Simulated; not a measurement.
# Cs4S6, r2SCAN: a self-consistent calculation at fixed positions

Program: an electronic-structure code (development build), plane waves with its own PAW datasets. The cell is a known structure type with other elements put in, at an estimated volume. It was generated, and needn't be a real material.

## Input

Lengths are in Å, energies in eV and positions fractional. Keys for the starting density, mixing and convergence are left out.

```yaml
crystal:
  lattice:
    - [3.931835, 5.595322, 0.0]
    - [3.931835, -5.595322, 0.0]
    - [0.0, 0.0, -8.125628]
  atoms:
    - { symbol: Cs, position: [0.5735, 0.4265, 0.3256] }
    - { symbol: Cs, position: [0.4265, 0.5735, 0.8256] }
    - { symbol: Cs, position: [0.0987, 0.9013, 0.0452] }
    - { symbol: Cs, position: [0.9013, 0.0987, 0.5452] }
    - { symbol: S, position: [0.7895, 0.2105, 0.0] }
    - { symbol: S, position: [0.2105, 0.7895, 0.5] }
    - { symbol: S, position: [0.0644, 0.397, 0.1651] }
    - { symbol: S, position: [0.9356, 0.603, 0.6651] }
    - { symbol: S, position: [0.603, 0.9356, 0.1651] }
    - { symbol: S, position: [0.397, 0.0644, 0.6651] }
kpoints:
  mp_grid: { grid: [3, 3, 3], shift: [0.0, 0.0, 0.5] }
magnetization:
  spin_polarized: false
scf:
  occupations: { method: fermi_dirac }
  lower_state_search: "off"
hamiltonian:
  pseudopotentials: { kind: paw }
  xc: r2scan
basis:
  ecutwfc: 500
```

## Result

- Free energy: -28187.4546 eV per cell, -2818.7455 eV per atom (its zero depends on the PAW datasets)
- Energy extrapolated to zero smearing: -28187.4536 eV per cell
- Valence electrons: 72
- k-points at the start of the run: 8
- Spin: not polarised

Electrons near each atom are the smooth valence density's integral over a sphere (radii in Å: Cs 1.40, S 1.32). The spheres may overlap, only waves up to 11 Å⁻¹ are summed, and the values aren't ionic charges.

| Atom | Electrons |
|---|---|
| Cs 1 | 6.68 |
| Cs 2 | 6.68 |
| Cs 3 | 6.69 |
| Cs 4 | 6.69 |
| S 5 | 5.12 |
| S 6 | 5.12 |
| S 7 | 5.18 |
| S 8 | 5.18 |
| S 9 | 5.18 |
| S 10 | 5.18 |

Long-wave Fourier components of the smooth valence density, as its integral over the cell times exp(-iG·r), in electrons:

| h k l | d, Å | Re | Im |
|---|---|---|---|
| 0 1 0 | 6.434 | 2.72 | 0.00 |
| 1 0 0 | 6.434 | 2.72 | 0.00 |
| 1 -1 0 | 5.595 | -6.33 | 0.00 |
| 0 1 1 | 5.044 | -4.38 | -0.58 |
| 0 1 -1 | 5.044 | 4.38 | -0.58 |
| 1 0 1 | 5.044 | 4.38 | 0.58 |
| 1 0 -1 | 5.044 | -4.38 | 0.58 |
| 1 -1 1 | 4.608 | 2.35 | 5.76 |
| 1 -1 -1 | 4.608 | -2.35 | 5.76 |
| 0 0 2 | 4.063 | 2.49 | -11.1 |
| 1 1 0 | 3.932 | 10.7 | 0.00 |
| 0 1 2 | 3.435 | 10.2 | -9.41 |
| 0 1 -2 | 3.435 | 10.2 | 9.41 |
| 1 0 2 | 3.435 | 10.2 | -9.41 |

This state isn't known to be the ground state.
